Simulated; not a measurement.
# O18Ba2Nb4Bi4, r2SCAN: a self-consistent calculation at fixed positions

Program: an electronic-structure code (development build), plane waves with its own PAW datasets. The cell is disordered. It was generated, and needn't be a real material.

## Input

Lengths are in Å, energies in eV and positions fractional. Keys for the starting density, mixing and convergence are left out.

```yaml
crystal:
  lattice:
    - [7.333892, -1.637891, 0.223197]
    - [0.101294, 7.578155, -0.628773]
    - [0.236033, 1.572987, 7.376027]
  atoms:
    - { symbol: O, position: [0.568755, 0.02178, 0.582885] }
    - { symbol: O, position: [0.181207, 0.210168, 0.893227] }
    - { symbol: O, position: [0.388522, 0.446526, 0.701748] }
    - { symbol: O, position: [0.967183, 0.711282, 0.763225] }
    - { symbol: Ba, position: [0.963471, 0.251413, 0.29267] }
    - { symbol: Ba, position: [0.736257, 0.825549, 0.133202] }
    - { symbol: Nb, position: [0.948623, 0.033175, 0.724701] }
    - { symbol: Nb, position: [0.289488, 0.504625, 0.996002] }
    - { symbol: Nb, position: [0.494862, 0.138094, 0.8584] }
    - { symbol: Nb, position: [0.202447, 0.956475, 0.151998] }
    - { symbol: O, position: [0.727728, 0.679828, 0.821261] }
    - { symbol: O, position: [0.412164, 0.218492, 0.552463] }
    - { symbol: O, position: [0.566994, 0.535069, 0.532627] }
    - { symbol: O, position: [0.231543, 0.871639, 0.504029] }
    - { symbol: O, position: [0.016166, 0.931227, 0.448259] }
    - { symbol: O, position: [0.319862, 0.35456, 0.384059] }
    - { symbol: O, position: [0.252802, 0.621843, 0.660515] }
    - { symbol: O, position: [0.232434, 0.925401, 0.769827] }
    - { symbol: O, position: [0.535939, 0.74475, 0.605626] }
    - { symbol: O, position: [0.83448, 0.17609, 0.95999] }
    - { symbol: O, position: [0.719812, 0.447254, 0.405869] }
    - { symbol: O, position: [0.395915, 0.780807, 0.788161] }
    - { symbol: O, position: [0.144391, 0.421846, 0.564144] }
    - { symbol: O, position: [0.12384, 0.742112, 0.938199] }
    - { symbol: Bi, position: [0.607002, 0.379622, 0.132287] }
    - { symbol: Bi, position: [0.996594, 0.646217, 0.413658] }
    - { symbol: Bi, position: [0.362273, 0.667596, 0.360117] }
    - { symbol: Bi, position: [0.830386, 0.386968, 0.699578] }
kpoints:
  mp_grid: { grid: [3, 3, 3], shift: [0.0, 0.5, 0.5] }
magnetization:
  spin_polarized: false
scf:
  occupations: { method: methfessel_paxton, width: 0.2762 }
  lower_state_search: "off"
hamiltonian:
  pseudopotentials: { kind: paw }
  xc: r2scan
basis:
  ecutwfc: 500
```

## Result

- Free energy: -90001.8253 eV per cell, -3214.3509 eV per atom (its zero depends on the PAW datasets)
- Energy extrapolated to zero smearing: -90001.8249 eV per cell
- Valence electrons: 240
- k-points at the start of the run: 14
- Spin: not polarised

Electrons near each atom are the smooth valence density's integral over a sphere (radii in Å: O 0.95, Ba 1.40, Nb 1.40, Bi 1.40). The spheres may overlap, only waves up to 11 Å⁻¹ are summed, and the values aren't ionic charges.

| Atom | Electrons |
|---|---|
| O 1 | 5.32 |
| O 2 | 5.48 |
| O 3 | 5.36 |
| O 4 | 5.40 |
| Ba 5 | 7.46 |
| Ba 6 | 7.44 |
| Nb 7 | 10.78 |
| Nb 8 | 10.88 |
| Nb 9 | 10.87 |
| Nb 10 | 10.97 |
| O 11 | 5.37 |
| O 12 | 5.30 |
| O 13 | 5.43 |
| O 14 | 5.45 |
| O 15 | 5.59 |
| O 16 | 5.46 |
| O 17 | 5.43 |
| O 18 | 5.41 |
| O 19 | 5.36 |
| O 20 | 5.56 |
| O 21 | 5.62 |
| O 22 | 5.38 |
| O 23 | 5.50 |
| O 24 | 5.44 |
| Bi 25 | 12.88 |
| Bi 26 | 13.05 |
| Bi 27 | 12.93 |
| Bi 28 | 12.77 |

Long-wave Fourier components of the smooth valence density, as the integral over the cell of the density times exp(-iG·r), in electrons:

| h k l | d, Å | Re | Im |
|---|---|---|---|
| 0 0 1 | 7.478 | -18.6 | 25.5 |
| 0 1 0 | 7.375 | -19.5 | 9.54 |
| 1 0 0 | 7.349 | -1.04 | -22.0 |
| 1 -1 0 | 5.857 | -4.52 | -13.4 |
| 0 1 1 | 5.639 | 18.6 | -4.80 |
| 1 0 1 | 5.354 | -5.75 | 3.30 |
| 1 0 -1 | 5.136 | -2.27 | 4.57 |
| 0 1 -1 | 4.933 | 13.3 | -23.3 |
| 1 -1 -1 | 4.782 | 10.1 | 4.91 |
| 1 1 0 | 4.732 | 33.3 | 2.57 |
| 1 -1 1 | 4.457 | 1.17 | -9.18 |
| 1 1 1 | 4.218 | 0.84 | -4.53 |
| 1 1 -1 | 3.810 | 3.51 | 13.2 |
| 0 0 2 | 3.739 | -1.46 | 4.54 |

This state isn't known to be the ground state.
